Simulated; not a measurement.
# SrF6Cr, PBE with spin-orbit coupling: a self-consistent calculation at fixed positions

Program: an electronic-structure code (development build), plane waves with its own PAW datasets. The cell is strained, with displaced atoms. It was generated, and needn't be a real material.

## Input

Lengths are in Å, energies in eV and positions fractional. Keys for the starting density, mixing and convergence are left out.

```yaml
crystal:
  lattice:
    - [3.504894, 2.044739, 2.258379]
    - [-3.454245, 1.914163, 2.296817]
    - [-0.087758, -3.978828, 2.295472]
  atoms:
    - { symbol: Sr, position: [0.488142, 0.489762, 0.497405] }
    - { symbol: F, position: [0.252469, 0.88035, 0.267746] }
    - { symbol: F, position: [0.255551, 0.269299, 0.904247] }
    - { symbol: F, position: [0.887233, 0.2666, 0.270445] }
    - { symbol: F, position: [0.734997, 0.103937, 0.731367] }
    - { symbol: F, position: [0.120368, 0.736786, 0.743088] }
    - { symbol: F, position: [0.732774, 0.718192, 0.114621] }
    - { symbol: Cr, position: [0.006127, 0.009739, 0.004125] }
kpoints:
  mp_grid: { grid: [4, 4, 4], shift: [0.5, 0.5, 0.0] }
magnetization:
  noncollinear: true
  spin_orbit: true
scf:
  occupations: { method: fermi_dirac }
hamiltonian:
  pseudopotentials: { kind: paw_fr }
  xc: pbe
basis:
  ecutwfc: 420
```

## Result

- Free energy: -11778.7989 eV per cell, -1472.3499 eV per atom (its zero depends on the PAW datasets)
- Energy extrapolated to zero smearing: -11778.6325 eV per cell
- Valence electrons: 66
- k-points at the start of the run: 32
- Spin: spinor wavefunctions, with every site's spin moment under 0.01 μB

Electrons near each atom are the smooth valence density's integral over a sphere (radii in Å: Sr 1.40, F 0.96, Cr 1.40). The spheres may overlap, only waves up to 11 Å⁻¹ are summed, and the values aren't ionic charges.

| Atom | Electrons |
|---|---|
| Sr 1 | 7.99 |
| F 2 | 6.78 |
| F 3 | 6.80 |
| F 4 | 6.74 |
| F 5 | 6.76 |
| F 6 | 6.74 |
| F 7 | 6.73 |
| Cr 8 | 16.16 |

Long-wave Fourier components of the smooth valence density, as its integral over the cell times exp(-iG·r), in electrons:

| h k l | d, Å | Re | Im |
|---|---|---|---|
| 1 0 0 | 4.531 | 12.4 | -1.16 |
| 0 0 1 | 4.507 | 12.0 | -0.97 |
| 0 1 0 | 4.489 | 10.9 | -0.62 |
| 1 0 -1 | 3.505 | 10.7 | -0.26 |
| 1 -1 0 | 3.478 | 10.3 | 0.45 |
| 0 1 -1 | 3.393 | 9.78 | -0.93 |
| 0 1 1 | 3.003 | 14.3 | 0.40 |
| 1 1 0 | 2.962 | 16.0 | -0.73 |
| 1 0 1 | 2.955 | 15.5 | -1.16 |
| 1 -1 -1 | 2.802 | 15.3 | 0.70 |
| 1 1 -1 | 2.725 | 13.3 | -1.38 |
| 1 -1 1 | 2.707 | 13.0 | -1.01 |
| 1 1 1 | 2.283 | -19.5 | -1.69 |
| 2 0 0 | 2.265 | -6.44 | -1.54 |

A later search on this cell and these settings reached a state 102 meV per atom lower, so the state above isn't the ground state.
